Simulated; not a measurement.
# MnAs, r2SCAN: a self-consistent calculation at fixed positions

Program: an electronic-structure code (development build), plane waves with its own PAW datasets. The cell is a known structure type with other elements put in, at an estimated volume. It was generated, and needn't be a real material.

## Input

Lengths are in Å, energies in eV and positions fractional. Keys for the starting density, mixing and convergence are left out.

```yaml
crystal:
  lattice:
    - [0.0, 2.63449699, 2.63449699]
    - [2.63449699, 0.0, 2.63449699]
    - [2.63449699, 2.63449699, 0.0]
  atoms:
    - { symbol: Mn, position: [0.0, 0.0, 0.0], spin: 4.0 }
    - { symbol: As, position: [0.5, 0.5, 0.5] }
kpoints:
  mp_grid: { grid: [6, 6, 6], shift: [0.0, 0.0, 0.0] }
magnetization:
  spin_polarized: true
scf:
  occupations: { method: gaussian, width: 0.0417 }
hamiltonian:
  pseudopotentials: { kind: paw }
  xc: r2scan
basis:
  ecutwfc: 500
```

## Result

- Free energy: -8769.3758 eV per cell, -4384.6879 eV per atom (its zero depends on the PAW datasets)
- Energy extrapolated to zero smearing: -8769.3756 eV per cell
- Valence electrons: 30
- k-points at the start of the run: 16
- Spin: collinear
- Total spin moment of the cell: about 3.9 μB

Electrons near each atom are the smooth valence density's integral over a sphere (radii in Å: Mn 1.40, As 1.40). The spheres may overlap, only waves up to 11 Å⁻¹ are summed, and the values aren't ionic charges. The spin moments are the program's own, from other spheres that don't overlap.

| Atom | Electrons | Spin moment, μB |
|---|---|---|
| Mn 1 | 14.10 | 4.00 |
| As 2 | 14.23 | -0.19 |

Long-wave Fourier components of the smooth valence density, as its integral over the cell times exp(-iG·r), in electrons:

| h k l | d, Å | Re | Im |
|---|---|---|---|
| 0 0 1 | 3.042 | 0.22 | 0.00 |
| 0 1 0 | 3.042 | 0.22 | 0.00 |
| 1 0 0 | 3.042 | 0.22 | 0.00 |
| 1 1 1 | 3.042 | 0.22 | 0.00 |
| 0 1 1 | 2.635 | 18.6 | 0.00 |
| 1 0 1 | 2.635 | 18.6 | 0.00 |
| 1 1 0 | 2.635 | 18.6 | 0.00 |
| 0 1 -1 | 1.863 | 13.6 | 0.00 |
| 1 0 -1 | 1.863 | 13.6 | 0.00 |
| 1 1 2 | 1.863 | 13.6 | 0.00 |
| 1 2 1 | 1.863 | 13.6 | 0.00 |
| 1 -1 0 | 1.863 | 13.6 | 0.00 |
| 2 1 1 | 1.863 | 13.6 | 0.00 |
| 0 1 2 | 1.589 | 0.30 | 0.00 |

This state isn't known to be the ground state.
